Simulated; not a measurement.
# BaAg2P2, r2SCAN: a self-consistent calculation at fixed positions

Program: an electronic-structure code (development build), plane waves with its own PAW datasets. The cell is a known structure type with other elements put in, then strained and with its atoms displaced. It was generated, and needn't be a real material.

## Input

Lengths are in Å, energies in eV and positions fractional. Keys for the starting density, mixing and convergence are left out.

```yaml
crystal:
  lattice:
    - [-0.068773, 4.579147, 0.116405]
    - [4.568676, -0.068773, 0.006509]
    - [2.242267, 2.117762, -5.374664]
  atoms:
    - { symbol: Ba, position: [0.997809, 0.030793, 0.002267] }
    - { symbol: Ag, position: [0.792705, 0.258391, 0.466086] }
    - { symbol: Ag, position: [0.342294, 0.775911, 0.460054] }
    - { symbol: P, position: [0.360931, 0.343168, 0.229195] }
    - { symbol: P, position: [0.513119, 0.654799, 0.808611] }
kpoints:
  mp_grid: { grid: [4, 4, 4], shift: [0.0, 0.5, 0.0] }
magnetization:
  spin_polarized: false
scf:
  occupations: { method: cold, width: 0.0929 }
  lower_state_search: "off"
hamiltonian:
  pseudopotentials: { kind: paw }
  xc: r2scan
basis:
  ecutwfc: 500
```

## Result

- Free energy: -22692.6810 eV per cell, -4538.5362 eV per atom (its zero depends on the PAW datasets)
- Energy extrapolated to zero smearing: -22692.6814 eV per cell
- Valence electrons: 58
- k-points at the start of the run: 32
- Spin: not polarised

Electrons near each atom are the smooth valence density's integral over a sphere (radii in Å: Ba 1.40, Ag 1.40, P 1.39). The spheres may overlap, only waves up to 11 Å⁻¹ are summed, and the values aren't ionic charges.

| Atom | Electrons |
|---|---|
| Ba 1 | 7.40 |
| Ag 2 | 18.06 |
| Ag 3 | 18.17 |
| P 4 | 4.60 |
| P 5 | 4.54 |

Long-wave Fourier components of the smooth valence density, as its integral over the cell times exp(-iG·r), in electrons:

| h k l | d, Å | Re | Im |
|---|---|---|---|
| 0 0 1 | 5.431 | -23.6 | -7.87 |
| 1 0 0 | 4.293 | -3.79 | -0.04 |
| 0 1 0 | 4.216 | 3.68 | -1.22 |
| 0 1 1 | 4.204 | -1.40 | -0.65 |
| 1 0 1 | 4.140 | 5.62 | -1.92 |
| 1 -1 0 | 3.281 | -18.1 | 10.5 |
| 1 1 1 | 3.184 | -17.3 | 8.03 |
| 1 0 -1 | 2.911 | 7.26 | -2.17 |
| 1 -1 -1 | 2.851 | 25.4 | -10.9 |
| 0 1 -1 | 2.843 | 3.59 | 0.39 |
| 0 1 2 | 2.832 | 3.67 | -0.60 |
| 1 1 0 | 2.793 | 23.4 | -12.3 |
| 1 0 2 | 2.771 | 1.82 | 0.06 |
| 1 -1 1 | 2.768 | 25.7 | -1.61 |

This state isn't known to be the ground state.
